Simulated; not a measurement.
# Co5Nd4Ge3, BLYP: a self-consistent calculation at fixed positions

Program: an electronic-structure code (development build), plane waves with its own PAW datasets. The system is an isolated atom, molecule or cluster in a periodic box.

## Input

Lengths are in Å, energies in eV and positions fractional. Keys for the starting density, mixing and convergence are left out.

```yaml
crystal:
  lattice:
    - [11.236836, 0.0, 0.0]
    - [0.0, 11.236836, 0.0]
    - [0.0, 0.0, 11.236836]
  atoms:
    - { symbol: Co, position: [0.5, 0.5, 0.5] }
    - { symbol: Nd, position: [0.324587314, 0.5, 0.678238779] }
    - { symbol: Nd, position: [0.675412686, 0.5, 0.678238779] }
    - { symbol: Co, position: [0.675412686, 0.675412686, 0.5] }
    - { symbol: Co, position: [0.324587314, 0.324587314, 0.5] }
    - { symbol: Co, position: [0.675412686, 0.324587314, 0.5] }
    - { symbol: Co, position: [0.324587314, 0.675412686, 0.5] }
    - { symbol: Nd, position: [0.5, 0.675412686, 0.321761221] }
    - { symbol: Ge, position: [0.5, 0.675412686, 0.609243122] }
    - { symbol: Ge, position: [0.675412686, 0.5, 0.390756878] }
    - { symbol: Ge, position: [0.5, 0.324587314, 0.609243122] }
    - { symbol: Nd, position: [0.5, 0.324587314, 0.321761221] }
kpoints:
  mp_grid: { grid: [1, 1, 1], shift: [0.0, 0.0, 0.0] }
magnetization:
  spin_polarized: false
scf:
  occupations: { method: fermi_dirac }
  lower_state_search: "off"
hamiltonian:
  pseudopotentials: { kind: paw }
  xc: blyp
basis:
  ecutwfc: 420
```

## Result

- Free energy: -67976.6159 eV per cell, -5664.7180 eV per atom (its zero depends on the PAW datasets)
- Energy extrapolated to zero smearing: -67975.2731 eV per cell
- Valence electrons: 183
- k-points at the start of the run: 1
- Spin: not polarised

Electrons near each atom are the smooth valence density's integral over a sphere (radii in Å: Co 1.39, Nd 1.40, Ge 1.40). The spheres may overlap, only waves up to 11 Å⁻¹ are summed, and the values aren't ionic charges.

| Atom | Electrons |
|---|---|
| Co 1 | 17.08 |
| Nd 2 | 11.63 |
| Nd 3 | 11.64 |
| Co 4 | 16.58 |
| Co 5 | 16.38 |
| Co 6 | 16.58 |
| Co 7 | 16.38 |
| Nd 8 | 11.61 |
| Ge 9 | 13.20 |
| Ge 10 | 13.21 |
| Ge 11 | 13.20 |
| Nd 12 | 11.61 |

Long-wave Fourier components of the smooth valence density, as its integral over the cell times exp(-iG·r), in electrons:

| h k l | d, Å | Re | Im |
|---|---|---|---|
| 0 0 1 | 11.237 | -138 | 8.65 |
| 0 1 0 | 11.237 | -110 | 0.00 |
| 1 0 0 | 11.237 | -118 | 12.2 |
| 0 1 1 | 7.946 | 80.7 | -10.7 |
| 0 1 -1 | 7.946 | 80.7 | 10.7 |
| 1 0 1 | 7.946 | 93.8 | -10.5 |
| 1 0 -1 | 7.946 | 78.6 | -7.61 |
| 1 1 0 | 7.946 | 69.6 | -11.8 |
| 1 -1 0 | 7.946 | 69.6 | -11.8 |
| 1 1 1 | 6.488 | -58.6 | 12.5 |
| 1 1 -1 | 6.488 | -44.1 | 5.09 |
| 1 -1 1 | 6.488 | -58.6 | 12.5 |
| 1 -1 -1 | 6.488 | -44.1 | 5.09 |
| 0 0 2 | 5.618 | 58.4 | -12.2 |

This state isn't known to be the ground state.
